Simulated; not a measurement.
# CsO10Ba2Nb3, PBE: a self-consistent calculation at fixed positions

Program: an electronic-structure code (development build), plane waves with its own PAW datasets. The cell matches entry 1526807 of the Crystallography Open Database, at 1.032 times its volume per atom.

## Input

Lengths are in Å, energies in eV and positions fractional. Keys for the starting density, mixing and convergence are left out.

```yaml
crystal:
  lattice:
    - [4.018192, 0.0, 0.0]
    - [0.0, 4.018192, 0.0]
    - [0.0, 0.0, 15.742147]
  atoms:
    - { symbol: Cs, position: [0.5, 0.5, 0.5] }
    - { symbol: O, position: [0.0, 0.0, 0.402] }
    - { symbol: O, position: [0.0, 0.0, 0.598] }
    - { symbol: O, position: [0.0, 0.5, 0.268] }
    - { symbol: O, position: [0.5, 0.0, 0.268] }
    - { symbol: O, position: [0.0, 0.5, 0.732] }
    - { symbol: O, position: [0.5, 0.0, 0.732] }
    - { symbol: Ba, position: [0.5, 0.5, 0.1437] }
    - { symbol: Ba, position: [0.5, 0.5, 0.8563] }
    - { symbol: Nb, position: [0.0, 0.0, 0.2908] }
    - { symbol: Nb, position: [0.0, 0.0, 0.7092] }
    - { symbol: O, position: [0.0, 0.0, 0.122] }
    - { symbol: O, position: [0.0, 0.0, 0.878] }
    - { symbol: O, position: [0.0, 0.5, 0.0] }
    - { symbol: O, position: [0.5, 0.0, 0.0] }
    - { symbol: Nb, position: [0.0, 0.0, 0.0] }
kpoints:
  mp_grid: { grid: [5, 5, 2], shift: [0.0, 0.0, 0.0] }
magnetization:
  spin_polarized: false
scf:
  occupations: { method: fermi_dirac }
  lower_state_search: "off"
hamiltonian:
  pseudopotentials: { kind: paw }
  xc: pbe
basis:
  ecutwfc: 420
```

## Result

- Free energy: -36920.9848 eV per cell, -2307.5615 eV per atom (its zero depends on the PAW datasets)
- Energy extrapolated to zero smearing: -36920.9847 eV per cell
- Valence electrons: 128
- k-points at the start of the run: 12
- Spin: not polarised

Electrons near each atom are the smooth valence density's integral over a sphere (radii in Å: Cs 1.40, O 0.95, Ba 1.40, Nb 1.40). The spheres may overlap, only waves up to 11 Å⁻¹ are summed, and the values aren't ionic charges.

| Atom | Electrons |
|---|---|
| Cs 1 | 6.69 |
| O 2 | 5.73 |
| O 3 | 5.73 |
| O 4 | 5.72 |
| O 5 | 5.72 |
| O 6 | 5.72 |
| O 7 | 5.72 |
| Ba 8 | 7.40 |
| Ba 9 | 7.40 |
| Nb 10 | 12.07 |
| Nb 11 | 12.07 |
| O 12 | 5.71 |
| O 13 | 5.71 |
| O 14 | 5.76 |
| O 15 | 5.76 |
| Nb 16 | 12.18 |

Long-wave Fourier components of the smooth valence density, as its integral over the cell times exp(-iG·r), in electrons:

| h k l | d, Å | Re | Im |
|---|---|---|---|
| 0 0 1 | 15.742 | 17.5 | 0.00 |
| 0 0 2 | 7.871 | -11.7 | 0.00 |
| 0 0 3 | 5.247 | 19.7 | 0.00 |
| 0 1 0 | 4.018 | 31.2 | 0.00 |
| 1 0 0 | 4.018 | 31.2 | 0.00 |
| 0 0 4 | 3.936 | 23.0 | 0.00 |
| 0 1 1 | 3.893 | 1.39 | 0.00 |
| 0 1 -1 | 3.893 | 1.39 | 0.00 |
| 1 0 1 | 3.893 | 1.39 | 0.00 |
| 1 0 -1 | 3.893 | 1.39 | 0.00 |
| 0 1 2 | 3.579 | -3.95 | 0.00 |
| 0 1 -2 | 3.579 | -3.95 | 0.00 |
| 1 0 2 | 3.579 | -3.95 | 0.00 |
| 1 0 -2 | 3.579 | -3.95 | 0.00 |

This state isn't known to be the ground state.
